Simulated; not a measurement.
# Cu2Ge2Ca, PBE: a self-consistent calculation at fixed positions

Program: an electronic-structure code (development build), plane waves with its own PAW datasets. The cell is a known structure type with other elements put in, at an estimated volume. It was generated, and needn't be a real material.

## Input

Lengths are in Å, energies in eV and positions fractional. Keys for the starting density, mixing and convergence are left out.

```yaml
crystal:
  lattice:
    - [0.0, 4.199211, 0.0]
    - [4.199211, 0.0, 0.0]
    - [2.099605, 2.099605, -5.299928]
  atoms:
    - { symbol: Cu, position: [0.75, 0.25, 0.5] }
    - { symbol: Cu, position: [0.25, 0.75, 0.5] }
    - { symbol: Ge, position: [0.389, 0.389, 0.222] }
    - { symbol: Ge, position: [0.611, 0.611, 0.778] }
    - { symbol: Ca, position: [0.0, 0.0, 0.0] }
kpoints:
  mp_grid: { grid: [5, 5, 4], shift: [0.0, 0.0, 0.0] }
magnetization:
  spin_polarized: false
scf:
  occupations: { method: fermi_dirac }
  lower_state_search: "off"
hamiltonian:
  pseudopotentials: { kind: paw }
  xc: pbe
basis:
  ecutwfc: 420
```

## Result

- Free energy: -23658.8457 eV per cell, -4731.7691 eV per atom (its zero depends on the PAW datasets)
- Energy extrapolated to zero smearing: -23658.8185 eV per cell
- Valence electrons: 76
- k-points at the start of the run: 33
- Spin: not polarised

Electrons near each atom are the smooth valence density's integral over a sphere (radii in Å: Cu 1.40, Ge 1.40, Ca 1.40). The spheres may overlap, only waves up to 11 Å⁻¹ are summed, and the values aren't ionic charges.

| Atom | Electrons |
|---|---|
| Cu 1 | 18.54 |
| Cu 2 | 18.54 |
| Ge 3 | 13.20 |
| Ge 4 | 13.20 |
| Ca 5 | 8.42 |

Long-wave Fourier components of the smooth valence density, as its integral over the cell times exp(-iG·r), in electrons:

| h k l | d, Å | Re | Im |
|---|---|---|---|
| 0 0 1 | 5.300 | -22.4 | 0.00 |
| 0 1 0 | 3.904 | -10.1 | 0.00 |
| 1 0 0 | 3.904 | -10.1 | 0.00 |
| 0 1 1 | 3.904 | -10.1 | 0.00 |
| 1 0 1 | 3.904 | -10.1 | 0.00 |
| 1 1 1 | 2.969 | -4.25 | 0.00 |
| 1 -1 0 | 2.969 | -4.26 | 0.00 |
| 0 1 2 | 2.704 | 14.1 | 0.00 |
| 0 1 -1 | 2.704 | 14.1 | 0.00 |
| 1 0 2 | 2.704 | 14.1 | 0.00 |
| 1 0 -1 | 2.704 | 14.1 | 0.00 |
| 0 0 2 | 2.650 | 15.5 | 0.00 |
| 1 1 0 | 2.590 | 35.0 | 0.00 |
| 1 1 2 | 2.590 | 35.0 | 0.00 |

This state isn't known to be the ground state.
